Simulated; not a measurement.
# Os2Pt, BLYP: a self-consistent calculation at fixed positions

Program: an electronic-structure code (development build), plane waves with its own PAW datasets. The cell is a known structure type with other elements put in, at an estimated volume. It was generated, and needn't be a real material.

## Input

Lengths are in Å, energies in eV and positions fractional. Keys for the starting density, mixing and convergence are left out.

```yaml
crystal:
  lattice:
    - [4.39359746, 0.0, 0.0]
    - [-2.19679873, 3.80497033, 0.0]
    - [0.0, 0.0, 2.77738137]
  atoms:
    - { symbol: Os, position: [0.3333, 0.6667, 0.5] }
    - { symbol: Os, position: [0.6666, 0.3333, 0.5] }
    - { symbol: Pt, position: [0.0, 0.0, 0.0] }
kpoints:
  mp_grid: { grid: [5, 5, 6], shift: [0.0, 0.0, 0.0] }
magnetization:
  spin_polarized: false
scf:
  occupations: { method: fermi_dirac }
  lower_state_search: "off"
hamiltonian:
  pseudopotentials: { kind: paw }
  xc: blyp
basis:
  ecutwfc: 420
```

## Result

- Free energy: -35366.6952 eV per cell, -11788.8984 eV per atom (its zero depends on the PAW datasets)
- Energy extrapolated to zero smearing: -35366.6227 eV per cell
- Valence electrons: 50
- k-points at the start of the run: 36
- Spin: not polarised

Electrons near each atom are the smooth valence density's integral over a sphere (radii in Å: Os 1.40, Pt 1.40). The spheres may overlap, only waves up to 11 Å⁻¹ are summed, and the values aren't ionic charges.

| Atom | Electrons |
|---|---|
| Os 1 | 14.99 |
| Os 2 | 14.99 |
| Pt 3 | 17.11 |

Long-wave Fourier components of the smooth valence density, as its integral over the cell times exp(-iG·r), in electrons:

| h k l | d, Å | Re | Im |
|---|---|---|---|
| 0 1 0 | 3.805 | 1.91 | 0.00 |
| 1 0 0 | 3.805 | 1.91 | 0.00 |
| 1 -1 0 | 3.805 | 1.91 | 0.00 |
| 0 0 1 | 2.777 | -6.60 | 0.00 |
| 0 1 1 | 2.243 | 13.9 | 0.00 |
| 0 1 -1 | 2.243 | 13.9 | 0.00 |
| 1 0 1 | 2.243 | 13.9 | 0.00 |
| 1 0 -1 | 2.243 | 13.9 | 0.00 |
| 1 -1 1 | 2.243 | 13.9 | 0.00 |
| 1 -1 -1 | 2.243 | 13.9 | 0.00 |
| 1 1 0 | 2.197 | 19.4 | 0.00 |
| 1 -2 0 | 2.197 | 19.4 | 0.00 |
| 2 -1 0 | 2.197 | 19.4 | 0.01 |
| 0 2 0 | 1.903 | 1.34 | 0.00 |

This state isn't known to be the ground state.
